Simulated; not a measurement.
# NH3, r2SCAN: a self-consistent calculation at fixed positions

Program: an electronic-structure code (development build), plane waves with its own PAW datasets. The system is an isolated atom, molecule or cluster in a periodic box.

## Input

Lengths are in Å, energies in eV and positions fractional. Keys for the starting density, mixing and convergence are left out.

```yaml
crystal:
  lattice:
    - [12.001757, 0.0, 0.0]
    - [0.0, 12.279641, 0.0]
    - [0.0, 0.0, 11.911187]
  atoms:
    - { symbol: "N", position: [0.481192852, 0.492304944, 0.48639924] }
    - { symbol: H, position: [0.498974687, 0.439342906, 0.547066728] }
    - { symbol: H, position: [0.449515287, 0.560657094, 0.524985278] }
    - { symbol: H, position: [0.550484713, 0.517586834, 0.452933272] }
kpoints:
  mp_grid: { grid: [1, 1, 1], shift: [0.0, 0.0, 0.0] }
magnetization:
  spin_polarized: false
scf:
  occupations: { method: fixed }
  lower_state_search: "off"
hamiltonian:
  pseudopotentials: { kind: paw }
  xc: r2scan
basis:
  ecutwfc: 500
```

## Result

- Free energy: -433.5977 eV per cell, -108.3994 eV per atom (its zero depends on the PAW datasets)
- Valence electrons: 8
- k-points at the start of the run: 1
- Spin: not polarised

Electrons near each atom are the smooth valence density's integral over a sphere (radii in Å: N 1.02, H 0.66). The spheres may overlap, only waves up to 11 Å⁻¹ are summed, and the values aren't ionic charges.

| Atom | Electrons |
|---|---|
| N 1 | 5.51 |
| H 2 | 1.01 |
| H 3 | 0.94 |
| H 4 | 1.05 |

Long-wave Fourier components of the smooth valence density, as its integral over the cell times exp(-iG·r), in electrons:

| h k l | d, Å | Re | Im |
|---|---|---|---|
| 0 1 0 | 12.280 | -7.67 | -0.19 |
| 1 0 0 | 12.002 | -7.65 | -0.68 |
| 0 0 1 | 11.911 | -7.66 | -0.37 |
| 1 1 0 | 8.583 | 7.35 | 0.84 |
| 1 -1 0 | 8.583 | 7.33 | 0.44 |
| 0 1 1 | 8.550 | 7.37 | 0.55 |
| 0 1 -1 | 8.550 | 7.34 | -0.20 |
| 1 0 1 | 8.454 | 7.34 | 1.00 |
| 1 0 -1 | 8.454 | 7.32 | 0.31 |
| 1 1 1 | 6.963 | -7.07 | -1.13 |
| 1 1 -1 | 6.963 | -7.02 | -0.47 |
| 1 -1 1 | 6.963 | -7.02 | -0.81 |
| 1 -1 -1 | 6.963 | -7.03 | -0.06 |
| 0 2 0 | 6.140 | 6.77 | 0.35 |

This state isn't known to be the ground state.
